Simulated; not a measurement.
# ErSb, r2SCANh: a self-consistent calculation at fixed positions

Program: an electronic-structure code (development build), plane waves with its own PAW datasets. The cell is a known structure type with other elements put in, at an estimated volume. It was generated, and needn't be a real material.

## Input

Lengths are in Å, energies in eV and positions fractional. Keys for the starting density, mixing and convergence are left out.

```yaml
crystal:
  lattice:
    - [0.0, 3.076677, 3.076677]
    - [3.076677, 0.0, 3.076677]
    - [3.076677, 3.076677, 0.0]
  atoms:
    - { symbol: Er, position: [0.5, 0.5, 0.5] }
    - { symbol: Sb, position: [0.0, 0.0, 0.0] }
kpoints:
  mp_grid: { grid: [3, 3, 3], shift: [0, 0, 0] }
magnetization:
  spin_polarized: false
scf:
  occupations: { method: methfessel_paxton, width: 0.0251 }
hamiltonian:
  pseudopotentials: { kind: paw }
  xc: r2scanh
basis:
  ecutwfc: 500
```

## Result

The hybrid ran on the mesh above. Its free energy and density were then corrected to a 5×5×5 mesh, by adding the change that an r2SCAN run showed between the two meshes.

- Free energy: -18595.3907 eV per cell, -9297.6954 eV per atom (its zero depends on the PAW datasets)
- Valence electrons: 37
- Spin: not polarised

Electrons near each atom are the smooth valence density's integral over a sphere (radii in Å: Er 1.40, Sb 1.40). The spheres may overlap, only waves up to 11 Å⁻¹ are summed, and the values aren't ionic charges.

| Atom | Electrons |
|---|---|
| Er 1 | 19.96 |
| Sb 2 | 13.32 |

Long-wave Fourier components of the smooth valence density, as its integral over the cell times exp(-iG·r), in electrons:

| h k l | d, Å | Re | Im |
|---|---|---|---|
| 0 0 1 | 3.553 | -5.82 | 0.00 |
| 0 1 0 | 3.553 | -5.82 | 0.00 |
| 1 0 0 | 3.553 | -5.82 | 0.00 |
| 1 1 1 | 3.553 | -5.82 | 0.00 |
| 0 1 1 | 3.077 | 23.8 | 0.00 |
| 1 0 1 | 3.077 | 23.9 | 0.00 |
| 1 1 0 | 3.077 | 23.8 | 0.00 |
| 1 2 1 | 2.175 | 17.7 | 0.00 |
| 2 1 1 | 2.175 | 17.7 | 0.00 |
| 0 1 -1 | 2.175 | 17.7 | 0.00 |
| 1 0 -1 | 2.175 | 17.7 | 0.00 |
| 1 1 2 | 2.175 | 17.7 | 0.00 |
| 1 -1 0 | 2.175 | 17.7 | 0.00 |
| 0 1 2 | 1.855 | -4.16 | 0.00 |

This state isn't known to be the ground state.
